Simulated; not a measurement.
# I4SnBr, a composed functional: a self-consistent calculation at fixed positions

Program: an electronic-structure code (development build), plane waves with its own PAW datasets. The cell is a known structure type with other elements put in, at an estimated volume. It was generated, and needn't be a real material.

## Input

Lengths are in Å, energies in eV and positions fractional. Keys for the starting density, mixing and convergence are left out.

```yaml
crystal:
  lattice:
    - [0.0, 6.403543, 0.0]
    - [6.403543, 0.0, 0.0]
    - [3.201772, 3.201772, -6.012277]
  atoms:
    - { symbol: I, position: [0.63705, 0.62495, 0.24778] }
    - { symbol: I, position: [0.37505, 0.88483, 0.75222] }
    - { symbol: I, position: [0.11517, 0.12727, 0.24778] }
    - { symbol: I, position: [0.87273, 0.36295, 0.75222] }
    - { symbol: Sn, position: [0.75, 0.25, 0.5] }
    - { symbol: Br, position: [0.5, 0.5, 0.0] }
kpoints:
  mp_grid: { grid: [3, 3, 3], shift: [0.0, 0.0, 0.5] }
magnetization:
  spin_polarized: false
scf:
  occupations: { method: cold, width: 0.2037 }
  lower_state_search: "off"
hamiltonian:
  pseudopotentials: { kind: paw }
  xc: { exchange: { b88: 0.87, slater: 0.13 }, correlation: lda }
basis:
  ecutwfc: 420
```

## Result

- Free energy: -39143.8693 eV per cell, -6523.9782 eV per atom (its zero depends on the PAW datasets)
- Energy extrapolated to zero smearing: -39143.8770 eV per cell
- Valence electrons: 89
- k-points at the start of the run: 6
- Spin: not polarised

Electrons near each atom are the smooth valence density's integral over a sphere (radii in Å: I 1.40, Sn 1.40, Br 1.40). The spheres may overlap, only waves up to 11 Å⁻¹ are summed, and the values aren't ionic charges.

| Atom | Electrons |
|---|---|
| I 1 | 15.14 |
| I 2 | 15.14 |
| I 3 | 15.14 |
| I 4 | 15.14 |
| Sn 5 | 12.32 |
| Br 6 | 6.22 |

Long-wave Fourier components of the smooth valence density, as its integral over the cell times exp(-iG·r), in electrons:

| h k l | d, Å | Re | Im |
|---|---|---|---|
| 0 0 1 | 6.012 | -5.47 | 0.00 |
| 0 1 0 | 5.652 | -4.13 | -13.0 |
| 1 0 0 | 5.652 | -4.13 | 13.0 |
| 0 1 1 | 5.652 | -4.13 | 13.0 |
| 1 0 1 | 5.652 | -4.13 | -13.0 |
| 1 1 1 | 4.528 | -5.70 | 0.00 |
| 1 -1 0 | 4.528 | -5.70 | 0.00 |
| 1 1 0 | 3.617 | 13.1 | -46.6 |
| 1 1 2 | 3.617 | 13.1 | 46.6 |
| 1 -1 1 | 3.617 | 13.1 | -46.6 |
| 1 -1 -1 | 3.617 | 13.1 | 46.6 |
| 0 1 -1 | 3.397 | -4.43 | 7.52 |
| 1 0 -1 | 3.397 | -4.43 | -7.52 |
| 0 1 2 | 3.397 | -4.43 | -7.52 |

This state isn't known to be the ground state.
